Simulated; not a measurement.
# Gd2Pd4Si2C2, PBE: a self-consistent calculation at fixed positions

Program: an electronic-structure code (development build), plane waves with its own PAW datasets. The cell is a known structure type with other elements put in, at an estimated volume. It was generated, and needn't be a real material.

## Input

Lengths are in Å, energies in eV and positions fractional. Keys for the starting density, mixing and convergence are left out.

```yaml
crystal:
  lattice:
    - [3.8766715, 0.0, 0.0]
    - [1.93833625, -5.60194221, 0.0]
    - [0.0, 0.0, -7.24421342]
  atoms:
    - { symbol: Gd, position: [0.04809, 0.90382, 0.75] }
    - { symbol: Gd, position: [0.95191, 0.09618, 0.25] }
    - { symbol: Pd, position: [0.66488, 0.67024, 0.44238] }
    - { symbol: Pd, position: [0.33512, 0.32976, 0.94238] }
    - { symbol: Pd, position: [0.33512, 0.32976, 0.55762] }
    - { symbol: Pd, position: [0.66488, 0.67024, 0.05762] }
    - { symbol: Si, position: [0.76927, 0.46146, 0.75] }
    - { symbol: Si, position: [0.23073, 0.53854, 0.25] }
    - { symbol: C, position: [0.5, 0.0, 0.0] }
    - { symbol: C, position: [0.5, 0.0, 0.5] }
kpoints:
  mp_grid: { grid: [5, 3, 3], shift: [0.0, 0.5, 0.0] }
magnetization:
  spin_polarized: true
scf:
  occupations: { method: gaussian, width: 0.2924 }
hamiltonian:
  pseudopotentials: { kind: paw }
  xc: pbe
basis:
  ecutwfc: 420
```

## Result

- Free energy: -48333.0491 eV per cell, -4833.3049 eV per atom (its zero depends on the PAW datasets)
- Energy extrapolated to zero smearing: -48332.8962 eV per cell
- Valence electrons: 124
- k-points at the start of the run: 16
- Spin: collinear
- Total spin moment of the cell: about 14.0 μB

Electrons near each atom are the smooth valence density's integral over a sphere (radii in Å: Gd 1.40, Pd 1.40, Si 1.40, C 1.06). The spheres may overlap, only waves up to 11 Å⁻¹ are summed, and the values aren't ionic charges. The spin moments are the program's own, from other spheres that don't overlap.

| Atom | Electrons | Spin moment, μB |
|---|---|---|
| Gd 1 | 15.73 | 6.87 |
| Gd 2 | 15.73 | 6.87 |
| Pd 3 | 17.74 | 0.01 |
| Pd 4 | 17.74 | 0.01 |
| Pd 5 | 17.74 | 0.01 |
| Pd 6 | 17.74 | 0.01 |
| Si 7 | 3.62 | -0.01 |
| Si 8 | 3.62 | -0.01 |
| C 9 | 3.89 | -0.05 |
| C 10 | 3.89 | -0.05 |

Long-wave Fourier components of the smooth valence density, as its integral over the cell times exp(-iG·r), in electrons:

| h k l | d, Å | Re | Im |
|---|---|---|---|
| 0 1 0 | 5.602 | -4.14 | 0.00 |
| 0 1 1 | 4.431 | 3.78 | 0.00 |
| 0 1 -1 | 4.431 | -3.78 | 0.00 |
| 1 0 0 | 3.664 | -9.14 | 0.00 |
| 1 1 0 | 3.664 | -9.15 | 0.00 |
| 0 0 2 | 3.622 | 17.8 | 0.00 |
| 1 0 1 | 3.269 | 19.1 | 0.00 |
| 1 0 -1 | 3.269 | -19.1 | 0.00 |
| 1 1 1 | 3.269 | -19.1 | 0.00 |
| 1 1 -1 | 3.269 | 19.1 | 0.00 |
| 0 1 2 | 3.042 | -27.3 | 0.00 |
| 0 1 -2 | 3.042 | -27.3 | 0.00 |
| 0 2 0 | 2.801 | -10.8 | 0.00 |
| 1 -1 0 | 2.690 | 49.1 | 0.00 |

This state isn't known to be the ground state.
